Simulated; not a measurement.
# PrPb, r2SCAN: a self-consistent calculation at fixed positions

Program: an electronic-structure code (development build), plane waves with its own PAW datasets. The cell is a known structure type with other elements put in, at an estimated volume. It was generated, and needn't be a real material.

## Input

Lengths are in Å, energies in eV and positions fractional. Keys for the starting density, mixing and convergence are left out.

```yaml
crystal:
  lattice:
    - [0.0, 3.222737, 3.222737]
    - [3.222737, 0.0, 3.222737]
    - [3.222737, 3.222737, 0.0]
  atoms:
    - { symbol: Pr, position: [0.0, 0.0, 0.0] }
    - { symbol: Pb, position: [0.5, 0.5, 0.5] }
kpoints:
  mp_grid: { grid: [5, 5, 5], shift: [0.0, 0.0, 0.0] }
magnetization:
  spin_polarized: false
scf:
  occupations: { method: fermi_dirac, width: 0.0202 }
  lower_state_search: standard
hamiltonian:
  pseudopotentials: { kind: paw }
  xc: r2scan
basis:
  ecutwfc: 500
```

## Result

- Free energy: -18869.1283 eV per cell, -9434.5641 eV per atom (its zero depends on the PAW datasets)
- Energy extrapolated to zero smearing: -18869.1176 eV per cell
- Valence electrons: 27
- k-points at the start of the run: 10
- Spin: not polarised

Electrons near each atom are the smooth valence density's integral over a sphere (radii in Å: Pr 1.40, Pb 1.40). The spheres may overlap, only waves up to 11 Å⁻¹ are summed, and the values aren't ionic charges.

| Atom | Electrons |
|---|---|
| Pr 1 | 10.33 |
| Pb 2 | 12.25 |

Long-wave Fourier components of the smooth valence density, as its integral over the cell times exp(-iG·r), in electrons:

| h k l | d, Å | Re | Im |
|---|---|---|---|
| 0 0 1 | 3.721 | -2.02 | 0.00 |
| 0 1 0 | 3.721 | -2.02 | 0.00 |
| 1 0 0 | 3.721 | -2.02 | 0.00 |
| 1 1 1 | 3.721 | -2.02 | 0.00 |
| 0 1 1 | 3.223 | 14.1 | 0.00 |
| 1 0 1 | 3.223 | 14.1 | 0.00 |
| 1 1 0 | 3.223 | 14.1 | 0.00 |
| 1 2 1 | 2.279 | 8.64 | 0.00 |
| 2 1 1 | 2.279 | 8.64 | 0.00 |
| 0 1 -1 | 2.279 | 8.64 | 0.00 |
| 1 0 -1 | 2.279 | 8.64 | 0.00 |
| 1 1 2 | 2.279 | 8.64 | 0.00 |
| 1 -1 0 | 2.279 | 8.64 | 0.00 |
| 1 1 -1 | 1.943 | -1.73 | 0.00 |

This state isn't known to be the ground state.
